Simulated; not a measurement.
# SLu, a composed functional: a self-consistent calculation at fixed positions

Program: an electronic-structure code (development build), plane waves with its own PAW datasets. The cell matches entry 1537658 of the Crystallography Open Database, at 1.016 times its volume per atom.

## Input

Lengths are in Å, energies in eV and positions fractional. Keys for the starting density, mixing and convergence are left out.

```yaml
crystal:
  lattice:
    - [0.0, 2.68814856, 2.68814856]
    - [2.68814856, 0.0, 2.68814856]
    - [2.68814856, 2.68814856, 0.0]
  atoms:
    - { symbol: S, position: [0.5, 0.5, 0.5] }
    - { symbol: Lu, position: [0.0, 0.0, 0.0] }
kpoints:
  mp_grid: { grid: [6, 6, 6], shift: [0.0, 0.0, 0.0] }
magnetization:
  spin_polarized: false
scf:
  occupations: { method: cold, width: 0.0103 }
  lower_state_search: "off"
hamiltonian:
  pseudopotentials: { kind: paw }
  xc: { exchange: r2scan, correlation: pbesol }
basis:
  ecutwfc: 500
```

## Result

- Free energy: -15668.3955 eV per cell, -7834.1978 eV per atom (its zero depends on the PAW datasets)
- Energy extrapolated to zero smearing: -15668.3955 eV per cell
- Valence electrons: 31
- k-points at the start of the run: 16
- Spin: not polarised

Electrons near each atom are the smooth valence density's integral over a sphere (radii in Å: S 1.32, Lu 1.40). The spheres may overlap, only waves up to 11 Å⁻¹ are summed, and the values aren't ionic charges.

| Atom | Electrons |
|---|---|
| S 1 | 5.65 |
| Lu 2 | 23.00 |

Long-wave Fourier components of the smooth valence density, as its integral over the cell times exp(-iG·r), in electrons:

| h k l | d, Å | Re | Im |
|---|---|---|---|
| 0 0 1 | 3.104 | 14.7 | 0.00 |
| 0 1 0 | 3.104 | 14.7 | 0.00 |
| 1 0 0 | 3.104 | 14.7 | 0.00 |
| 1 1 1 | 3.104 | 14.7 | 0.00 |
| 0 1 1 | 2.688 | 18.2 | 0.00 |
| 1 0 1 | 2.688 | 18.2 | 0.00 |
| 1 1 0 | 2.688 | 18.2 | 0.00 |
| 0 1 -1 | 1.901 | 12.5 | 0.00 |
| 1 0 -1 | 1.901 | 12.5 | 0.00 |
| 1 1 2 | 1.901 | 12.5 | 0.00 |
| 1 2 1 | 1.901 | 12.5 | 0.00 |
| 1 -1 0 | 1.901 | 12.5 | 0.00 |
| 2 1 1 | 1.901 | 12.5 | 0.00 |
| 0 1 2 | 1.621 | 9.63 | 0.00 |

This state isn't known to be the ground state.
